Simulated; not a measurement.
# K4P6, a composed functional: a self-consistent calculation at fixed positions

Program: an electronic-structure code (development build), plane waves with its own PAW datasets. The cell is a known structure type with other elements put in, at an estimated volume. It was generated, and needn't be a real material.

## Input

Lengths are in Å, energies in eV and positions fractional. Keys for the starting density, mixing and convergence are left out.

```yaml
crystal:
  lattice:
    - [-4.620122, 0.0, 4.317736]
    - [4.620122, 0.0, 4.317736]
    - [0.0, 7.010451, 4.317736]
  atoms:
    - { symbol: K, position: [0.718, 0.282, 0.0] }
    - { symbol: K, position: [0.282, 0.718, 0.0] }
    - { symbol: K, position: [0.75, 0.25, 0.5] }
    - { symbol: K, position: [0.25, 0.75, 0.5] }
    - { symbol: P, position: [0.1333, 0.1333, 0.147] }
    - { symbol: P, position: [0.2803, 0.2803, 0.853] }
    - { symbol: P, position: [0.8667, 0.8667, 0.853] }
    - { symbol: P, position: [0.7197, 0.7197, 0.147] }
    - { symbol: P, position: [0.8519, 0.8519, 0.2962] }
    - { symbol: P, position: [0.1481, 0.1481, 0.7038] }
kpoints:
  mp_grid: { grid: [3, 3, 3], shift: [0.0, 0.0, 0.0] }
magnetization:
  spin_polarized: false
scf:
  occupations: { method: fermi_dirac }
  lower_state_search: "off"
hamiltonian:
  pseudopotentials: { kind: paw }
  xc: { exchange: r2scan, correlation: pbe }
basis:
  ecutwfc: 500
```

## Result

- Free energy: -10731.0506 eV per cell, -1073.1051 eV per atom (its zero depends on the PAW datasets)
- Energy extrapolated to zero smearing: -10731.0505 eV per cell
- Valence electrons: 66
- k-points at the start of the run: 8
- Spin: not polarised

Electrons near each atom are the smooth valence density's integral over a sphere (radii in Å: K 1.40, P 1.39). The spheres may overlap, only waves up to 11 Å⁻¹ are summed, and the values aren't ionic charges.

| Atom | Electrons |
|---|---|
| K 1 | 7.86 |
| K 2 | 7.86 |
| K 3 | 7.83 |
| K 4 | 7.83 |
| P 5 | 4.98 |
| P 6 | 4.98 |
| P 7 | 4.98 |
| P 8 | 4.98 |
| P 9 | 4.95 |
| P 10 | 4.95 |

Long-wave Fourier components of the smooth valence density, as its integral over the cell times exp(-iG·r), in electrons:

| h k l | d, Å | Re | Im |
|---|---|---|---|
| 0 0 1 | 7.011 | 7.76 | 0.00 |
| 0 1 0 | 5.753 | 5.34 | 0.00 |
| 0 1 1 | 5.753 | 5.34 | 0.00 |
| 1 0 0 | 5.753 | 5.34 | 0.00 |
| 1 0 1 | 5.753 | 5.34 | 0.00 |
| 1 -1 0 | 4.620 | -6.03 | 0.00 |
| 1 1 1 | 4.318 | -4.65 | 0.00 |
| 1 -1 1 | 3.858 | 5.75 | 0.00 |
| 1 -1 -1 | 3.858 | 5.75 | 0.00 |
| 0 1 2 | 3.756 | -6.84 | 0.00 |
| 0 1 -1 | 3.756 | -6.84 | 0.00 |
| 1 0 2 | 3.756 | -6.84 | 0.00 |
| 1 0 -1 | 3.756 | -6.84 | 0.00 |
| 1 1 0 | 3.676 | 16.5 | 0.00 |

This state isn't known to be the ground state.
